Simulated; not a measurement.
# Sn4Ti4As4, PBE: a self-consistent calculation at fixed positions

Program: an electronic-structure code (development build), plane waves with its own PAW datasets. The cell is a known structure type with other elements put in, then strained and with its atoms displaced. It was generated, and needn't be a real material.

## Input

Lengths are in Å, energies in eV and positions fractional. Keys for the starting density, mixing and convergence are left out.

```yaml
crystal:
  lattice:
    - [6.918813, -0.05321, -0.097632]
    - [-0.032057, 3.990732, -0.08698]
    - [-0.113879, -0.168398, 7.784969]
  atoms:
    - { symbol: Sn, position: [0.888532, 0.308189, 0.070559] }
    - { symbol: Sn, position: [0.67123, 0.762399, 0.570964] }
    - { symbol: Sn, position: [0.336269, 0.293666, 0.457981] }
    - { symbol: Sn, position: [0.134398, 0.785923, 0.92153] }
    - { symbol: Ti, position: [0.983902, 0.319786, 0.679079] }
    - { symbol: Ti, position: [0.581821, 0.705994, 0.179786] }
    - { symbol: Ti, position: [0.463173, 0.33238, 0.823144] }
    - { symbol: Ti, position: [0.061185, 0.755621, 0.30813] }
    - { symbol: As, position: [0.235442, 0.305059, 0.129852] }
    - { symbol: As, position: [0.283383, 0.809765, 0.620695] }
    - { symbol: As, position: [0.783301, 0.244106, 0.361517] }
    - { symbol: As, position: [0.735044, 0.692191, 0.913837] }
kpoints:
  mp_grid: { grid: [3, 5, 3], shift: [0.5, 0.5, 0.0] }
magnetization:
  spin_polarized: false
scf:
  occupations: { method: fermi_dirac }
  lower_state_search: "off"
hamiltonian:
  pseudopotentials: { kind: paw }
  xc: pbe
basis:
  ecutwfc: 420
```

## Result

- Free energy: -53513.5402 eV per cell, -4459.4617 eV per atom (its zero depends on the PAW datasets)
- Energy extrapolated to zero smearing: -53513.3922 eV per cell
- Valence electrons: 164
- k-points at the start of the run: 23
- Spin: not polarised

Electrons near each atom are the smooth valence density's integral over a sphere (radii in Å: Sn 1.40, Ti 1.40, As 1.40). The spheres may overlap, only waves up to 11 Å⁻¹ are summed, and the values aren't ionic charges.

| Atom | Electrons |
|---|---|
| Sn 1 | 12.94 |
| Sn 2 | 12.46 |
| Sn 3 | 12.69 |
| Sn 4 | 12.61 |
| Ti 5 | 10.80 |
| Ti 6 | 10.92 |
| Ti 7 | 10.89 |
| Ti 8 | 10.95 |
| As 9 | 14.48 |
| As 10 | 14.60 |
| As 11 | 14.41 |
| As 12 | 14.72 |

Long-wave Fourier components of the smooth valence density, as its integral over the cell times exp(-iG·r), in electrons:

| h k l | d, Å | Re | Im |
|---|---|---|---|
| 0 0 1 | 7.777 | 2.25 | -1.75 |
| 1 0 0 | 6.916 | 6.21 | -1.08 |
| 1 0 -1 | 5.245 | 4.79 | 11.6 |
| 1 0 1 | 5.095 | 14.1 | -2.15 |
| 0 1 0 | 3.987 | -17.0 | 1.60 |
| 0 0 2 | 3.889 | 7.08 | -4.35 |
| 0 1 -1 | 3.613 | 4.90 | 0.85 |
| 0 1 1 | 3.487 | -24.7 | 3.84 |
| 1 -1 0 | 3.480 | 6.75 | 1.13 |
| 2 0 0 | 3.458 | -25.2 | -2.18 |
| 1 0 -2 | 3.433 | 12.6 | 0.85 |
| 1 1 0 | 3.430 | -3.03 | -11.6 |
| 1 0 2 | 3.348 | -15.5 | 3.14 |
| 1 -1 1 | 3.204 | 18.4 | -5.16 |

This state isn't known to be the ground state.
